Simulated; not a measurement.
# Ti3Hg, PBE: a self-consistent calculation at fixed positions

Program: an electronic-structure code (development build), plane waves with its own PAW datasets. The cell matches entry 1522698 of the Crystallography Open Database, at 1.012 times its volume per atom.

## Input

Lengths are in Å, energies in eV and positions fractional. Keys for the starting density, mixing and convergence are left out.

```yaml
crystal:
  lattice:
    - [4.18273, 0.0, 0.0]
    - [0.0, 4.18273, 0.0]
    - [0.0, 0.0, 4.18273]
  atoms:
    - { symbol: Ti, position: [0.0, 0.5, 0.5] }
    - { symbol: Ti, position: [0.5, 0.0, 0.5] }
    - { symbol: Ti, position: [0.5, 0.5, 0.0] }
    - { symbol: Hg, position: [0.0, 0.0, 0.0] }
kpoints:
  mp_grid: { grid: [4, 4, 4], shift: [0.0, 0.0, 0.0] }
magnetization:
  spin_polarized: false
scf:
  occupations: { method: fermi_dirac }
  lower_state_search: "off"
hamiltonian:
  pseudopotentials: { kind: paw }
  xc: pbe
basis:
  ecutwfc: 420
```

## Result

- Free energy: -21312.6740 eV per cell, -5328.1685 eV per atom (its zero depends on the PAW datasets)
- Energy extrapolated to zero smearing: -21312.5628 eV per cell
- Valence electrons: 56
- k-points at the start of the run: 10
- Spin: not polarised

Electrons near each atom are the smooth valence density's integral over a sphere (radii in Å: Ti 1.40, Hg 1.40). The spheres may overlap, only waves up to 11 Å⁻¹ are summed, and the values aren't ionic charges.

| Atom | Electrons |
|---|---|
| Ti 1 | 10.81 |
| Ti 2 | 10.81 |
| Ti 3 | 10.81 |
| Hg 4 | 18.84 |

Long-wave Fourier components of the smooth valence density, as its integral over the cell times exp(-iG·r), in electrons:

| h k l | d, Å | Re | Im |
|---|---|---|---|
| 0 0 1 | 4.183 | 6.39 | 0.00 |
| 0 1 0 | 4.183 | 6.39 | 0.00 |
| 1 0 0 | 4.183 | 6.39 | 0.00 |
| 0 1 1 | 2.958 | 5.21 | 0.00 |
| 0 1 -1 | 2.958 | 5.21 | 0.00 |
| 1 0 1 | 2.958 | 5.21 | 0.00 |
| 1 0 -1 | 2.958 | 5.21 | 0.00 |
| 1 1 0 | 2.958 | 5.21 | 0.00 |
| 1 -1 0 | 2.958 | 5.21 | 0.00 |
| 1 1 1 | 2.415 | 27.8 | 0.00 |
| 1 1 -1 | 2.415 | 27.8 | 0.00 |
| 1 -1 1 | 2.415 | 27.8 | 0.00 |
| 1 -1 -1 | 2.415 | 27.8 | 0.00 |
| 0 0 2 | 2.091 | 23.5 | 0.00 |

This state isn't known to be the ground state.
